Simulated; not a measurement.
# Fe2O4, r2SCAN: a self-consistent calculation at fixed positions

Program: an electronic-structure code (development build), plane waves with its own PAW datasets. The cell is a known structure type with other elements put in, at an estimated volume. It was generated, and needn't be a real material.

## Input

Lengths are in Å, energies in eV and positions fractional. Keys for the starting density, mixing and convergence are left out.

```yaml
crystal:
  lattice:
    - [4.5071314, 0.0, 0.0]
    - [0.0, 4.5071314, 0.0]
    - [0.0, 0.0, 2.96277038]
  atoms:
    - { symbol: Fe, position: [0.0, 0.0, 0.0], spin: 4.0 }
    - { symbol: Fe, position: [0.5, 0.5, 0.5], spin: 4.0 }
    - { symbol: O, position: [0.304, 0.304, 0.0] }
    - { symbol: O, position: [0.696, 0.696, 0.0] }
    - { symbol: O, position: [0.804, 0.196, 0.5] }
    - { symbol: O, position: [0.196, 0.804, 0.5] }
kpoints:
  mp_grid: { grid: [4, 4, 6], shift: [0.0, 0.0, 0.0] }
magnetization:
  spin_polarized: true
scf:
  occupations: { method: gaussian, width: 0.016 }
hamiltonian:
  pseudopotentials: { kind: paw }
  xc: r2scan
basis:
  ecutwfc: 500
```

## Result

- Free energy: -11243.6200 eV per cell, -1873.9367 eV per atom (its zero depends on the PAW datasets)
- Energy extrapolated to zero smearing: -11243.6199 eV per cell
- Valence electrons: 56
- k-points at the start of the run: 24
- Spin: collinear
- Total spin moment of the cell: about 8.0 μB

Electrons near each atom are the smooth valence density's integral over a sphere (radii in Å: Fe 1.40, O 0.95). The spheres may overlap, only waves up to 11 Å⁻¹ are summed, and the values aren't ionic charges. The spin moments are the program's own, from other spheres that don't overlap.

| Atom | Electrons | Spin moment, μB |
|---|---|---|
| Fe 1 | 16.33 | 3.32 |
| Fe 2 | 16.33 | 3.32 |
| O 3 | 5.68 | 0.18 |
| O 4 | 5.68 | 0.18 |
| O 5 | 5.68 | 0.18 |
| O 6 | 5.68 | 0.18 |

Long-wave Fourier components of the smooth valence density, as its integral over the cell times exp(-iG·r), in electrons:

| h k l | d, Å | Re | Im |
|---|---|---|---|
| 1 1 0 | 3.187 | 24.9 | 0.00 |
| 1 -1 0 | 3.187 | 24.9 | 0.00 |
| 0 1 1 | 2.476 | 14.6 | 0.00 |
| 0 1 -1 | 2.476 | 14.6 | 0.00 |
| 1 0 1 | 2.476 | 14.6 | 0.00 |
| 1 0 -1 | 2.476 | 14.6 | 0.00 |
| 0 2 0 | 2.254 | 7.66 | 0.00 |
| 2 0 0 | 2.254 | 7.66 | 0.00 |
| 1 1 1 | 2.170 | -11.9 | 0.00 |
| 1 1 -1 | 2.170 | -11.9 | 0.00 |
| 1 -1 1 | 2.170 | 11.9 | 0.00 |
| 1 -1 -1 | 2.170 | 11.9 | 0.00 |
| 1 2 0 | 2.016 | 7.23 | 0.00 |
| 1 -2 0 | 2.016 | -7.23 | 0.00 |

This state isn't known to be the ground state.
